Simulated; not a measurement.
# Yb2Cr2O8, r2SCAN: a self-consistent calculation at fixed positions

Program: an electronic-structure code (development build), plane waves with its own PAW datasets. The cell is disordered. It was generated, and needn't be a real material.

## Input

Lengths are in Å, energies in eV and positions fractional. Keys for the starting density, mixing and convergence are left out.

```yaml
crystal:
  lattice:
    - [5.966943, 1.256106, 1.175734]
    - [-0.125795, 5.958364, -1.088547]
    - [0.028765, -0.692647, 5.063628]
  atoms:
    - { symbol: Yb, position: [0.076899, 0.682907, 0.034123] }
    - { symbol: Yb, position: [0.756112, 0.245561, 0.192786] }
    - { symbol: Cr, position: [0.282838, 0.074628, 0.886075] }
    - { symbol: Cr, position: [0.354707, 0.021067, 0.358323] }
    - { symbol: O, position: [0.464547, 0.365037, 0.806273] }
    - { symbol: O, position: [0.728675, 0.079418, 0.623605] }
    - { symbol: O, position: [0.299347, 0.661284, 0.530403] }
    - { symbol: O, position: [0.458815, 0.58695, 0.163615] }
    - { symbol: O, position: [0.13223, 0.382554, 0.29257] }
    - { symbol: O, position: [0.80097, 0.835443, 0.756017] }
    - { symbol: O, position: [0.668026, 0.740992, 0.297966] }
    - { symbol: O, position: [0.974901, 0.380035, 0.612595] }
kpoints:
  mp_grid: { grid: [3, 3, 4], shift: [0.0, 0.5, 0.5] }
magnetization:
  spin_polarized: false
scf:
  occupations: { method: fermi_dirac }
  lower_state_search: standard
hamiltonian:
  pseudopotentials: { kind: paw }
  xc: r2scan
basis:
  ecutwfc: 500
```

## Result

- Free energy: -38902.2452 eV per cell, -3241.8538 eV per atom (its zero depends on the PAW datasets)
- Energy extrapolated to zero smearing: -38901.9522 eV per cell
- Valence electrons: 124
- k-points at the start of the run: 18
- Spin: not polarised

Electrons near each atom are the smooth valence density's integral over a sphere (radii in Å: Yb 1.40, Cr 1.40, O 0.95). The spheres may overlap, only waves up to 11 Å⁻¹ are summed, and the values aren't ionic charges.

| Atom | Electrons |
|---|---|
| Yb 1 | 21.83 |
| Yb 2 | 21.78 |
| Cr 3 | 12.88 |
| Cr 4 | 12.82 |
| O 5 | 5.38 |
| O 6 | 5.32 |
| O 7 | 5.36 |
| O 8 | 5.34 |
| O 9 | 5.42 |
| O 10 | 5.32 |
| O 11 | 5.38 |
| O 12 | 5.36 |

Long-wave Fourier components of the smooth valence density, as its integral over the cell times exp(-iG·r), in electrons:

| h k l | d, Å | Re | Im |
|---|---|---|---|
| 1 0 0 | 5.988 | 4.57 | -5.98 |
| 0 1 0 | 5.629 | 2.92 | -5.22 |
| 0 0 1 | 4.733 | 16.6 | -20.2 |
| 1 1 0 | 4.612 | 3.89 | 9.40 |
| 0 1 -1 | 4.455 | -0.77 | 0.93 |
| 1 0 1 | 4.199 | 21.9 | -3.19 |
| 1 -1 0 | 3.730 | -28.6 | -10.1 |
| 1 -1 1 | 3.654 | -0.34 | 0.03 |
| 1 1 -1 | 3.500 | 17.2 | 27.5 |
| 1 0 -1 | 3.365 | 3.88 | -6.70 |
| 1 1 1 | 3.137 | 0.50 | 4.12 |
| 0 1 1 | 3.131 | -11.0 | 11.7 |
| 2 0 0 | 2.994 | -20.0 | 1.67 |
| 2 1 0 | 2.908 | -12.2 | 34.5 |

This state isn't known to be the ground state.
